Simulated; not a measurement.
# CdHgO2, PBE: a self-consistent calculation at fixed positions

Program: an electronic-structure code (development build), plane waves with its own PAW datasets. The cell is strained, with displaced atoms. It was generated, and needn't be a real material.

## Input

Lengths are in Å, energies in eV and positions fractional. Keys for the starting density, mixing and convergence are left out.

```yaml
crystal:
  lattice:
    - [2.894472, 1.661518, 0.000366]
    - [2.898491, -1.668426, -0.016759]
    - [0.142392, -0.029293, -5.727264]
  atoms:
    - { symbol: Cd, position: [0.008224, 0.966521, 0.990818] }
    - { symbol: Hg, position: [0.479132, 0.490674, 0.50781] }
    - { symbol: O, position: [0.343181, 0.272195, 0.214251] }
    - { symbol: O, position: [0.656046, 0.678909, 0.797036] }
kpoints:
  mp_grid: { grid: [6, 6, 3], shift: [0.0, 0.5, 0.0] }
magnetization:
  spin_polarized: false
scf:
  occupations: { method: fermi_dirac }
  lower_state_search: "off"
hamiltonian:
  pseudopotentials: { kind: paw }
  xc: pbe
basis:
  ecutwfc: 420
```

## Result

- Free energy: -23200.1350 eV per cell, -5800.0338 eV per atom (its zero depends on the PAW datasets)
- Energy extrapolated to zero smearing: -23200.1348 eV per cell
- Valence electrons: 52
- k-points at the start of the run: 54
- Spin: not polarised

Electrons near each atom are the smooth valence density's integral over a sphere (radii in Å: Cd 1.40, Hg 1.40, O 0.95). The spheres may overlap, only waves up to 11 Å⁻¹ are summed, and the values aren't ionic charges.

| Atom | Electrons |
|---|---|
| Cd 1 | 18.86 |
| Hg 2 | 18.81 |
| O 3 | 5.63 |
| O 4 | 5.68 |

Long-wave Fourier components of the smooth valence density, as its integral over the cell times exp(-iG·r), in electrons:

| h k l | d, Å | Re | Im |
|---|---|---|---|
| 0 0 1 | 5.727 | 3.23 | 1.73 |
| 1 1 0 | 2.895 | 19.3 | 3.49 |
| 0 1 0 | 2.889 | -1.66 | 1.65 |
| 1 0 0 | 2.884 | -3.64 | -2.25 |
| 0 0 2 | 2.863 | 17.3 | 0.85 |
| 1 1 1 | 2.613 | 5.67 | 1.64 |
| 0 1 1 | 2.603 | 14.7 | 2.37 |
| 1 0 1 | 2.581 | 15.3 | 1.21 |
| 1 0 -1 | 2.571 | 27.8 | 0.82 |
| 0 1 -1 | 2.556 | 29.1 | 4.23 |
| 1 1 -1 | 2.556 | -5.48 | -2.69 |
| 1 1 2 | 2.065 | 23.6 | 3.91 |
| 0 1 2 | 2.057 | -0.52 | 3.30 |
| 1 0 2 | 2.037 | 1.82 | 0.30 |

This state isn't known to be the ground state.
